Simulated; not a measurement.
# H2Ga2Si2Ca2, r2SCAN: a self-consistent calculation at fixed positions

Program: an electronic-structure code (development build), plane waves with its own PAW datasets. The cell is a crystal's, with a point defect. It was generated, and needn't be a real material.

## Input

Lengths are in Å, energies in eV and positions fractional. Keys for the starting density, mixing and convergence are left out.

```yaml
crystal:
  lattice:
    - [6.340248, 3.66411, -0.03163]
    - [-2.138865, 3.70819, -0.035758]
    - [0.002403, -0.046682, 4.858372]
  atoms:
    - { symbol: H, position: [0.34354, 0.008374, 0.910246] }
    - { symbol: Ga, position: [0.84947, 0.455141, 0.930675] }
    - { symbol: Si, position: [0.177718, 0.498633, 0.435796] }
    - { symbol: Si, position: [0.656388, 0.014686, 0.401489] }
    - { symbol: H, position: [0.339196, 0.939711, 0.57202] }
    - { symbol: Ga, position: [0.824755, 0.526056, 0.554728] }
    - { symbol: Ca, position: [0.970177, 0.966553, 0.014561] }
    - { symbol: Ca, position: [0.505284, 0.518464, 0.993913] }
kpoints:
  mp_grid: { grid: [3, 4, 4], shift: [0.0, 0.0, 0.5] }
magnetization:
  spin_polarized: false
scf:
  occupations: { method: fermi_dirac }
  lower_state_search: "off"
hamiltonian:
  pseudopotentials: { kind: paw }
  xc: r2scan
basis:
  ecutwfc: 500
```

## Result

- Free energy: -12526.8993 eV per cell, -1565.8624 eV per atom (its zero depends on the PAW datasets)
- Energy extrapolated to zero smearing: -12526.8534 eV per cell
- Valence electrons: 56
- k-points at the start of the run: 24
- Spin: not polarised

Electrons near each atom are the smooth valence density's integral over a sphere (radii in Å: H 0.66, Ga 1.40, Si 1.40, Ca 1.40). The spheres may overlap, only waves up to 11 Å⁻¹ are summed, and the values aren't ionic charges.

| Atom | Electrons |
|---|---|
| H 1 | 0.58 |
| Ga 2 | 13.01 |
| Si 3 | 2.83 |
| Si 4 | 3.07 |
| H 5 | 0.46 |
| Ga 6 | 12.80 |
| Ca 7 | 8.73 |
| Ca 8 | 8.45 |

Long-wave Fourier components of the smooth valence density, as its integral over the cell times exp(-iG·r), in electrons:

| h k l | d, Å | Re | Im |
|---|---|---|---|
| 1 0 0 | 7.323 | 11.0 | 20.7 |
| 0 0 1 | 4.858 | 10.6 | 6.41 |
| 0 1 0 | 4.280 | -19.1 | 1.10 |
| 1 0 -1 | 4.064 | 6.79 | -2.39 |
| 1 0 1 | 4.032 | -4.62 | 3.92 |
| 1 1 0 | 3.696 | 0.72 | -14.5 |
| 1 -1 0 | 3.694 | -0.89 | -13.8 |
| 2 0 0 | 3.661 | 1.01 | 18.2 |
| 0 1 -1 | 3.239 | 0.11 | 5.32 |
| 0 1 1 | 3.185 | 1.09 | -9.40 |
| 1 1 -1 | 2.969 | 5.51 | 2.18 |
| 1 -1 1 | 2.955 | 14.6 | -2.31 |
| 2 0 -1 | 2.936 | 21.0 | 7.06 |
| 1 -1 -1 | 2.926 | 1.48 | 5.87 |

This state isn't known to be the ground state.
